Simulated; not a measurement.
# V3Se2Pb2, PBEsol +U: a self-consistent calculation at fixed positions

Program: an electronic-structure code (development build), plane waves with its own PAW datasets. The cell is a known structure type with other elements put in, at an estimated volume. It was generated, and needn't be a real material.

## Input

Lengths are in Å, energies in eV and positions fractional. Keys for the starting density, mixing and convergence are left out.

```yaml
crystal:
  lattice:
    - [2.833801, 4.908282, 0.0]
    - [-2.833801, 4.908282, 0.0]
    - [0.0, -3.272188, 4.805156]
  atoms:
    - { symbol: V, position: [0.0, 0.0, 0.5], spin: 2.0 }
    - { symbol: V, position: [0.5, 0.0, 0.5], spin: 2.0 }
    - { symbol: V, position: [0.0, 0.5, 0.5], spin: 2.0 }
    - { symbol: Se, position: [0.2809, 0.2809, 0.8427], spin: 0.0 }
    - { symbol: Se, position: [0.7191, 0.7191, 0.1573], spin: 0.0 }
    - { symbol: Pb, position: [0.5, 0.5, 0.5], spin: 0.0 }
    - { symbol: Pb, position: [0.0, 0.0, 0.0], spin: 0.0 }
kpoints:
  mp_grid: { grid: [4, 4, 4], shift: [0.0, 0.0, 0.0] }
magnetization:
  spin_polarized: true
scf:
  occupations: { method: fermi_dirac, width: 0.0191 }
hamiltonian:
  pseudopotentials: { kind: paw }
  xc: pbesol
  hubbard:
    projectors: all-electron-ortho-atomic
    sites: [{ species: V, l: d, u_eff: 1.34 }]
    double_counting: amf
basis:
  ecutwfc: 420
```

## Result

- Free energy: -43015.4801 eV per cell, -6145.0686 eV per atom (its zero depends on the PAW datasets)
- Energy extrapolated to zero smearing: -43015.4772 eV per cell
- Valence electrons: 99
- k-points at the start of the run: 36 (the crystal's symmetry wasn't imposed)
- Spin: collinear
- Total spin moment of the cell: about 0.4 μB

Electrons near each atom are the smooth valence density's integral over a sphere (radii in Å: V 1.40, Se 1.40, Pb 1.40). The spheres may overlap, only waves up to 11 Å⁻¹ are summed, and the values aren't ionic charges. The spin moments are the program's own, from other spheres that don't overlap.

| Atom | Electrons | Spin moment, μB |
|---|---|---|
| V 1 | 12.48 | -0.09 |
| V 2 | 12.49 | 0.51 |
| V 3 | 12.48 | -0.09 |
| Se 4 | 15.38 | 0.00 |
| Se 5 | 15.38 | 0.00 |
| Pb 6 | 12.21 | 0.00 |
| Pb 7 | 12.10 | 0.00 |

Long-wave Fourier components of the smooth valence density, as its integral over the cell times exp(-iG·r), in electrons:

| h k l | d, Å | Re | Im |
|---|---|---|---|
| 0 0 1 | 4.805 | -17.3 | 0.00 |
| 0 1 0 | 4.646 | 5.43 | 0.00 |
| 1 0 0 | 4.646 | 5.42 | 0.00 |
| 1 1 -1 | 4.646 | 5.43 | 0.00 |
| 0 1 -1 | 4.057 | -14.3 | 0.00 |
| 1 0 -1 | 4.057 | -14.3 | 0.00 |
| 1 1 0 | 4.057 | -14.3 | 0.00 |
| 0 1 1 | 2.905 | 21.5 | 0.00 |
| 1 0 1 | 2.905 | 21.5 | 0.00 |
| 1 1 -2 | 2.905 | 21.5 | 0.00 |
| 1 -1 0 | 2.834 | 27.0 | 0.00 |
| 1 2 -1 | 2.834 | 27.0 | 0.00 |
| 2 1 -1 | 2.834 | 27.0 | 0.00 |
| 0 1 -2 | 2.486 | -8.54 | 0.00 |

This state isn't known to be the ground state.
